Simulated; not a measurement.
# Hg2Cl8PdRb2, a composed functional: a self-consistent calculation at fixed positions

Program: an electronic-structure code (development build), plane waves with its own PAW datasets. The cell is disordered. It was generated, and needn't be a real material.

## Input

Lengths are in Å, energies in eV and positions fractional. Keys for the starting density, mixing and convergence are left out.

```yaml
crystal:
  lattice:
    - [6.813603, -0.76066, -0.216868]
    - [-0.519023, 6.224494, 0.25006]
    - [-0.263656, -2.433868, 8.573584]
  atoms:
    - { symbol: Hg, position: [0.397264, 0.348789, 0.643683] }
    - { symbol: Hg, position: [0.142971, 0.400932, 0.131844] }
    - { symbol: Cl, position: [0.585475, 0.763857, 0.588893] }
    - { symbol: Cl, position: [0.332423, 0.818676, 0.321003] }
    - { symbol: Cl, position: [0.203526, 0.747553, 0.574223] }
    - { symbol: Cl, position: [0.345591, 0.914496, 0.858595] }
    - { symbol: Cl, position: [0.575546, 0.640643, 0.888824] }
    - { symbol: Cl, position: [0.692881, 0.997468, 0.087795] }
    - { symbol: Pd, position: [0.074517, 0.88662, 0.087348] }
    - { symbol: Rb, position: [0.676088, 0.529655, 0.223793] }
    - { symbol: Rb, position: [0.880024, 0.244182, 0.55433] }
    - { symbol: Cl, position: [0.915543, 0.79264, 0.752381] }
    - { symbol: Cl, position: [0.286593, 0.209683, 0.343652] }
kpoints:
  mp_grid: { grid: [3, 3, 2], shift: [0.0, 0.0, 0.0] }
magnetization:
  spin_polarized: false
scf:
  occupations: { method: fermi_dirac }
  lower_state_search: "off"
hamiltonian:
  pseudopotentials: { kind: paw }
  xc:
    exchange: { pbe: { weight: 1.0, kappa: 1.271, mu: 0.1578 } }
    correlation: lda
basis:
  ecutwfc: 420
```

## Result

- Free energy: -49842.1447 eV per cell, -3834.0111 eV per atom (its zero depends on the PAW datasets)
- Energy extrapolated to zero smearing: -49841.9835 eV per cell
- Valence electrons: 132
- k-points at the start of the run: 10
- Spin: not polarised

Electrons near each atom are the smooth valence density's integral over a sphere (radii in Å: Hg 1.40, Cl 1.28, Pd 1.40, Rb 1.40). The spheres may overlap, only waves up to 11 Å⁻¹ are summed, and the values aren't ionic charges.

| Atom | Electrons |
|---|---|
| Hg 1 | 18.48 |
| Hg 2 | 18.49 |
| Cl 3 | 6.17 |
| Cl 4 | 6.19 |
| Cl 5 | 6.10 |
| Cl 6 | 6.12 |
| Cl 7 | 6.17 |
| Cl 8 | 6.16 |
| Pd 9 | 16.88 |
| Rb 10 | 7.47 |
| Rb 11 | 7.45 |
| Cl 12 | 6.09 |
| Cl 13 | 6.23 |

Long-wave Fourier components of the smooth valence density, as its integral over the cell times exp(-iG·r), in electrons:

| h k l | d, Å | Re | Im |
|---|---|---|---|
| 0 0 1 | 8.649 | 6.56 | -5.77 |
| 1 0 0 | 6.708 | -0.32 | -28.1 |
| 0 1 0 | 5.951 | -5.70 | 5.15 |
| 0 1 -1 | 5.570 | 12.3 | 13.5 |
| 1 0 -1 | 5.513 | 26.9 | 18.5 |
| 1 0 1 | 5.112 | 12.0 | -19.7 |
| 1 -1 0 | 4.993 | 19.1 | -0.06 |
| 1 -1 1 | 4.623 | 5.96 | 8.39 |
| 0 1 1 | 4.429 | 4.99 | 11.8 |
| 0 0 2 | 4.324 | -2.22 | -43.7 |
| 1 -1 -1 | 4.077 | -5.01 | -8.33 |
| 1 1 0 | 4.055 | 1.48 | 6.55 |
| 1 1 -1 | 4.012 | 6.26 | -5.15 |
| 0 1 -2 | 3.986 | 23.9 | -10.1 |

This state isn't known to be the ground state.
